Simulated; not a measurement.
# YbRh2Ge2, HSE06: a self-consistent calculation at fixed positions

Program: an electronic-structure code (development build), plane waves with its own PAW datasets. The cell is a known structure type with other elements put in, at an estimated volume. It was generated, and needn't be a real material.

## Input

Lengths are in Å, energies in eV and positions fractional. Keys for the starting density, mixing and convergence are left out.

```yaml
crystal:
  lattice:
    - [0.0, 4.07739253, 0.0]
    - [4.07739253, 0.0, 0.0]
    - [2.03869626, 2.03869626, -5.08243944]
  atoms:
    - { symbol: Yb, position: [0.0, 0.0, 0.0] }
    - { symbol: Rh, position: [0.75, 0.25, 0.5] }
    - { symbol: Rh, position: [0.25, 0.75, 0.5] }
    - { symbol: Ge, position: [0.375, 0.375, 0.25] }
    - { symbol: Ge, position: [0.625, 0.625, 0.75] }
kpoints:
  mp_grid: { grid: [3, 3, 2], shift: [0, 0, 0] }
magnetization:
  spin_polarized: false
scf:
  occupations: { method: cold, width: 0.0299 }
hamiltonian:
  pseudopotentials: { kind: paw }
  xc: hse06
basis:
  ecutwfc: 420
```

## Result

The hybrid ran on the mesh above. Its free energy and density were then corrected to a 5×5×4 mesh, by adding the change that a PBE run showed between the two meshes.

- Free energy: -35199.6850 eV per cell, -7039.9370 eV per atom (its zero depends on the PAW datasets)
- Valence electrons: 86
- k-points at the start of the run: 8
- Spin: not polarised

Electrons near each atom are the smooth valence density's integral over a sphere (radii in Å: Yb 1.40, Rh 1.40, Ge 1.40). The spheres may overlap, only waves up to 11 Å⁻¹ are summed, and the values aren't ionic charges.

| Atom | Electrons |
|---|---|
| Yb 1 | 22.17 |
| Rh 2 | 16.62 |
| Rh 3 | 16.62 |
| Ge 4 | 13.50 |
| Ge 5 | 13.50 |

Long-wave Fourier components of the smooth valence density, as its integral over the cell times exp(-iG·r), in electrons:

| h k l | d, Å | Re | Im |
|---|---|---|---|
| 0 0 1 | 5.082 | -8.15 | 0.00 |
| 0 1 0 | 3.784 | 3.23 | 0.00 |
| 0 1 1 | 3.784 | 3.24 | 0.00 |
| 1 0 0 | 3.784 | 3.23 | 0.00 |
| 1 0 1 | 3.784 | 3.24 | 0.00 |
| 1 1 1 | 2.883 | 14.3 | 0.00 |
| 1 -1 0 | 2.883 | 14.3 | 0.00 |
| 0 1 2 | 2.606 | 27.6 | 0.00 |
| 0 1 -1 | 2.606 | 27.6 | 0.00 |
| 1 0 2 | 2.606 | 27.6 | 0.00 |
| 1 0 -1 | 2.606 | 27.6 | 0.00 |
| 0 0 2 | 2.541 | 15.4 | 0.00 |
| 1 1 0 | 2.508 | 32.7 | 0.00 |
| 1 1 2 | 2.508 | 32.7 | 0.00 |

This state isn't known to be the ground state.
